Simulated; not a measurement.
# I6Y2, a composed functional: a self-consistent calculation at fixed positions

Program: an electronic-structure code (development build), plane waves with its own PAW datasets. The cell matches entry 2206574 of the Crystallography Open Database, at 0.997 times its volume per atom.

## Input

Lengths are in Å, energies in eV and positions fractional. Keys for the starting density, mixing and convergence are left out.

```yaml
crystal:
  lattice:
    - [3.73957004, 2.15904424, 6.95325056]
    - [-3.73957004, 2.15904424, 6.95325056]
    - [0.0, -4.31808848, 6.95325056]
  atoms:
    - { symbol: I, position: [0.07123, 0.76059, 0.41754] }
    - { symbol: I, position: [0.41754, 0.07123, 0.76059] }
    - { symbol: I, position: [0.76059, 0.41754, 0.07123] }
    - { symbol: I, position: [0.92877, 0.23941, 0.58246] }
    - { symbol: I, position: [0.58246, 0.92877, 0.23941] }
    - { symbol: I, position: [0.23941, 0.58246, 0.92877] }
    - { symbol: "Y", position: [0.16627, 0.16627, 0.16627] }
    - { symbol: "Y", position: [0.83373, 0.83373, 0.83373] }
kpoints:
  mp_grid: { grid: [3, 3, 3], shift: [0.0, 0.0, 0.0] }
magnetization:
  spin_polarized: false
scf:
  occupations: { method: fermi_dirac }
  lower_state_search: "off"
hamiltonian:
  pseudopotentials: { kind: paw }
  xc:
    exchange: { pbe: { weight: 1.0, kappa: 0.571, mu: 0.1955 } }
    correlation: lda
basis:
  ecutwfc: 420
```

## Result

- Free energy: -53035.0777 eV per cell, -6629.3847 eV per atom (its zero depends on the PAW datasets)
- Energy extrapolated to zero smearing: -53035.0777 eV per cell
- Valence electrons: 124
- k-points at the start of the run: 6
- Spin: not polarised

Electrons near each atom are the smooth valence density's integral over a sphere (radii in Å: I 1.40, Y 1.40). The spheres may overlap, only waves up to 11 Å⁻¹ are summed, and the values aren't ionic charges.

| Atom | Electrons |
|---|---|
| I 1 | 15.17 |
| I 2 | 15.17 |
| I 3 | 15.17 |
| I 4 | 15.17 |
| I 5 | 15.17 |
| I 6 | 15.17 |
| Y 7 | 8.79 |
| Y 8 | 8.79 |

Long-wave Fourier components of the smooth valence density, as its integral over the cell times exp(-iG·r), in electrons:

| h k l | d, Å | Re | Im |
|---|---|---|---|
| 1 1 1 | 6.953 | -17.9 | 0.00 |
| 0 1 0 | 6.186 | 11.6 | 0.00 |
| 1 0 0 | 6.186 | 11.6 | 0.00 |
| 0 0 1 | 6.186 | 11.6 | 0.00 |
| 1 1 0 | 5.502 | -10.1 | 0.00 |
| 0 1 1 | 5.502 | -10.1 | 0.00 |
| 1 0 1 | 5.502 | -10.1 | 0.00 |
| 1 2 1 | 4.062 | -5.16 | 0.00 |
| 2 1 1 | 4.062 | -5.16 | 0.00 |
| 1 1 2 | 4.062 | -5.16 | 0.00 |
| 0 1 -1 | 3.740 | -22.8 | 0.00 |
| 1 0 -1 | 3.740 | -22.8 | 0.00 |
| 1 -1 0 | 3.740 | -22.8 | 0.00 |
| 2 2 1 | 3.507 | 3.62 | 0.00 |

This state isn't known to be the ground state.
